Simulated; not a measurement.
# Pd4Pr2, r2SCAN: a self-consistent calculation at fixed positions

Program: an electronic-structure code (development build), plane waves with its own PAW datasets. The cell is a known structure type with other elements put in, then strained and with its atoms displaced. It was generated, and needn't be a real material.

## Input

Lengths are in Å, energies in eV and positions fractional. Keys for the starting density, mixing and convergence are left out.

```yaml
crystal:
  lattice:
    - [0.007839, 3.940956, 3.922198]
    - [3.952436, -0.003074, 3.933111]
    - [3.959123, 3.958556, -0.009761]
  atoms:
    - { symbol: Pd, position: [0.638505, 0.612293, 0.640298] }
    - { symbol: Pd, position: [0.111438, 0.631683, 0.630078] }
    - { symbol: Pd, position: [0.632373, 0.614883, 0.110785] }
    - { symbol: Pd, position: [0.628949, 0.112968, 0.637702] }
    - { symbol: Pr, position: [0.988426, 0.018924, 0.001503] }
    - { symbol: Pr, position: [0.255054, 0.231077, 0.251992] }
kpoints:
  mp_grid: { grid: [4, 4, 4], shift: [0.0, 0.5, 0.5] }
magnetization:
  spin_polarized: false
scf:
  occupations: { method: fermi_dirac }
  lower_state_search: standard
hamiltonian:
  pseudopotentials: { kind: paw }
  xc: r2scan
basis:
  ecutwfc: 500
```

## Result

- Free energy: -41841.9613 eV per cell, -6973.6602 eV per atom (its zero depends on the PAW datasets)
- Energy extrapolated to zero smearing: -41841.6243 eV per cell
- Valence electrons: 98
- k-points at the start of the run: 32
- Spin: not polarised

Electrons near each atom are the smooth valence density's integral over a sphere (radii in Å: Pd 1.40, Pr 1.40). The spheres may overlap, only waves up to 11 Å⁻¹ are summed, and the values aren't ionic charges.

| Atom | Electrons |
|---|---|
| Pd 1 | 17.34 |
| Pd 2 | 17.34 |
| Pd 3 | 17.35 |
| Pd 4 | 17.34 |
| Pr 5 | 10.42 |
| Pr 6 | 10.40 |

Long-wave Fourier components of the smooth valence density, as its integral over the cell times exp(-iG·r), in electrons:

| h k l | d, Å | Re | Im |
|---|---|---|---|
| 0 0 1 | 4.569 | -9.29 | 15.3 |
| 0 1 0 | 4.558 | -11.6 | 11.0 |
| 1 1 1 | 4.553 | -11.0 | -14.8 |
| 1 0 0 | 4.542 | -10.1 | 15.5 |
| 0 1 1 | 3.952 | -3.32 | -1.95 |
| 1 0 1 | 3.951 | -5.30 | 1.11 |
| 1 1 0 | 3.933 | -1.08 | -1.06 |
| 1 1 2 | 2.799 | 10.3 | -1.42 |
| 0 1 -1 | 2.795 | 9.89 | 0.48 |
| 1 -1 0 | 2.789 | 9.72 | -3.10 |
| 1 2 1 | 2.788 | 9.61 | 1.33 |
| 1 0 -1 | 2.787 | 10.0 | 1.24 |
| 2 1 1 | 2.780 | 10.0 | 1.35 |
| 1 0 2 | 2.387 | 19.1 | 14.5 |

This state isn't known to be the ground state.
